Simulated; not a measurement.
# Sb4Hf2, a composed functional: a self-consistent calculation at fixed positions

Program: an electronic-structure code (development build), plane waves with its own PAW datasets. The cell is a known structure type with other elements put in, at an estimated volume. It was generated, and needn't be a real material.

## Input

Lengths are in Å, energies in eV and positions fractional. Keys for the starting density, mixing and convergence are left out.

```yaml
crystal:
  lattice:
    - [4.15786, 0.0, 0.0]
    - [0.0, 4.15786, 0.0]
    - [0.0, 0.0, 8.534444]
  atoms:
    - { symbol: Sb, position: [0.5, 0.0, 0.641] }
    - { symbol: Sb, position: [0.0, 0.5, 0.359] }
    - { symbol: Hf, position: [0.5, 0.0, 0.2827] }
    - { symbol: Hf, position: [0.0, 0.5, 0.7173] }
    - { symbol: Sb, position: [0.0, 0.0, 0.0] }
    - { symbol: Sb, position: [0.5, 0.5, 0.0] }
kpoints:
  mp_grid: { grid: [4, 4, 2], shift: [0.5, 0.5, 0.0] }
magnetization:
  spin_polarized: false
scf:
  occupations: { method: fermi_dirac }
  lower_state_search: "off"
hamiltonian:
  pseudopotentials: { kind: paw }
  xc:
    exchange: { pbe: { weight: 1.0, kappa: 0.647, mu: 0.2312 } }
    correlation: lda
basis:
  ecutwfc: 420
```

## Result

- Free energy: -57823.6906 eV per cell, -9637.2818 eV per atom (its zero depends on the PAW datasets)
- Energy extrapolated to zero smearing: -57823.6428 eV per cell
- Valence electrons: 112
- k-points at the start of the run: 6
- Spin: not polarised

Electrons near each atom are the smooth valence density's integral over a sphere (radii in Å: Sb 1.40, Hf 1.40). The spheres may overlap, only waves up to 11 Å⁻¹ are summed, and the values aren't ionic charges.

| Atom | Electrons |
|---|---|
| Sb 1 | 13.30 |
| Sb 2 | 13.30 |
| Hf 3 | 23.86 |
| Hf 4 | 23.86 |
| Sb 5 | 13.28 |
| Sb 6 | 13.28 |

Long-wave Fourier components of the smooth valence density, as its integral over the cell times exp(-iG·r), in electrons:

| h k l | d, Å | Re | Im |
|---|---|---|---|
| 0 0 1 | 8.534 | 0.11 | 0.00 |
| 0 0 2 | 4.267 | -20.2 | 0.00 |
| 0 1 1 | 3.738 | 0.00 | -22.2 |
| 0 1 -1 | 3.738 | 0.00 | 22.2 |
| 1 0 1 | 3.738 | 0.00 | 22.2 |
| 1 0 -1 | 3.738 | 0.00 | -22.2 |
| 0 1 2 | 2.978 | 0.00 | -3.69 |
| 0 1 -2 | 2.978 | 0.00 | 3.69 |
| 1 0 2 | 2.978 | 0.00 | 3.69 |
| 1 0 -2 | 2.978 | 0.00 | -3.69 |
| 1 1 0 | 2.940 | -34.2 | 0.00 |
| 1 -1 0 | 2.940 | -34.2 | 0.00 |
| 0 0 3 | 2.845 | 51.3 | 0.00 |
| 1 1 1 | 2.780 | 34.0 | 0.00 |

This state isn't known to be the ground state.
